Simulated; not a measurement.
# Te4AgCu5K2, r2SCAN: a self-consistent calculation at fixed positions

Program: an electronic-structure code (development build), plane waves with its own PAW datasets. The cell is a crystal's, with a point defect. It was generated, and needn't be a real material.

## Input

Lengths are in Å, energies in eV and positions fractional. Keys for the starting density, mixing and convergence are left out.

```yaml
crystal:
  lattice:
    - [0.094202, 4.452533, -0.048682]
    - [8.140737, -2.045793, -0.102767]
    - [3.333883, 0.161878, -7.955722]
  atoms:
    - { symbol: Te, position: [0.495049, 0.052448, 0.755151] }
    - { symbol: Te, position: [0.434535, 0.906172, 0.284857] }
    - { symbol: Ag, position: [0.580206, 0.14657, 0.409465] }
    - { symbol: Cu, position: [0.295503, 0.795493, 0.613197] }
    - { symbol: Te, position: [0.809714, 0.625879, 0.687419] }
    - { symbol: Te, position: [0.243885, 0.399364, 0.306185] }
    - { symbol: K, position: [0.11743, 0.241382, 0.9824] }
    - { symbol: K, position: [0.825732, 0.746385, 0.054307] }
    - { symbol: Cu, position: [0.939562, 0.873511, 0.382868] }
    - { symbol: Cu, position: [0.002021, 0.124881, 0.579143] }
    - { symbol: Cu, position: [0.751555, 0.379597, 0.523512] }
    - { symbol: Cu, position: [0.298437, 0.633965, 0.463303] }
kpoints:
  mp_grid: { grid: [4, 3, 3], shift: [0.5, 0.5, 0.5] }
magnetization:
  spin_polarized: false
scf:
  occupations: { method: fermi_dirac }
  lower_state_search: "off"
hamiltonian:
  pseudopotentials: { kind: paw }
  xc: r2scan
basis:
  ecutwfc: 500
```

## Result

- Free energy: -71825.7248 eV per cell, -5985.4771 eV per atom (its zero depends on the PAW datasets)
- Energy extrapolated to zero smearing: -71825.7246 eV per cell
- Valence electrons: 196
- k-points at the start of the run: 18
- Spin: not polarised

Electrons near each atom are the smooth valence density's integral over a sphere (radii in Å: Te 1.40, Ag 1.40, Cu 1.40, K 1.40). The spheres may overlap, only waves up to 11 Å⁻¹ are summed, and the values aren't ionic charges.

| Atom | Electrons |
|---|---|
| Te 1 | 14.25 |
| Te 2 | 14.73 |
| Ag 3 | 18.33 |
| Cu 4 | 18.98 |
| Te 5 | 14.32 |
| Te 6 | 14.22 |
| K 7 | 7.82 |
| K 8 | 7.84 |
| Cu 9 | 18.91 |
| Cu 10 | 18.68 |
| Cu 11 | 18.46 |
| Cu 12 | 19.00 |

Long-wave Fourier components of the smooth valence density, as its integral over the cell times exp(-iG·r), in electrons:

| h k l | d, Å | Re | Im |
|---|---|---|---|
| 0 0 1 | 7.902 | -91.7 | -4.34 |
| 0 1 0 | 7.500 | 20.2 | 9.63 |
| 0 1 1 | 7.020 | -3.38 | -4.13 |
| 0 1 -1 | 4.598 | -2.24 | -3.25 |
| 1 0 0 | 4.302 | -1.56 | -6.37 |
| 0 1 2 | 4.270 | -6.05 | -2.89 |
| 1 -1 0 | 4.229 | -24.7 | -0.77 |
| 0 2 1 | 4.078 | 39.1 | 1.41 |
| 1 0 1 | 4.013 | -9.60 | 7.04 |
| 0 0 2 | 3.951 | 20.6 | 4.95 |
| 1 -1 -1 | 3.881 | 13.9 | 9.80 |
| 0 2 0 | 3.750 | -13.9 | -3.24 |
| 1 -1 1 | 3.593 | 42.1 | -10.4 |
| 1 0 -1 | 3.580 | 9.88 | -1.99 |

This state isn't known to be the ground state.
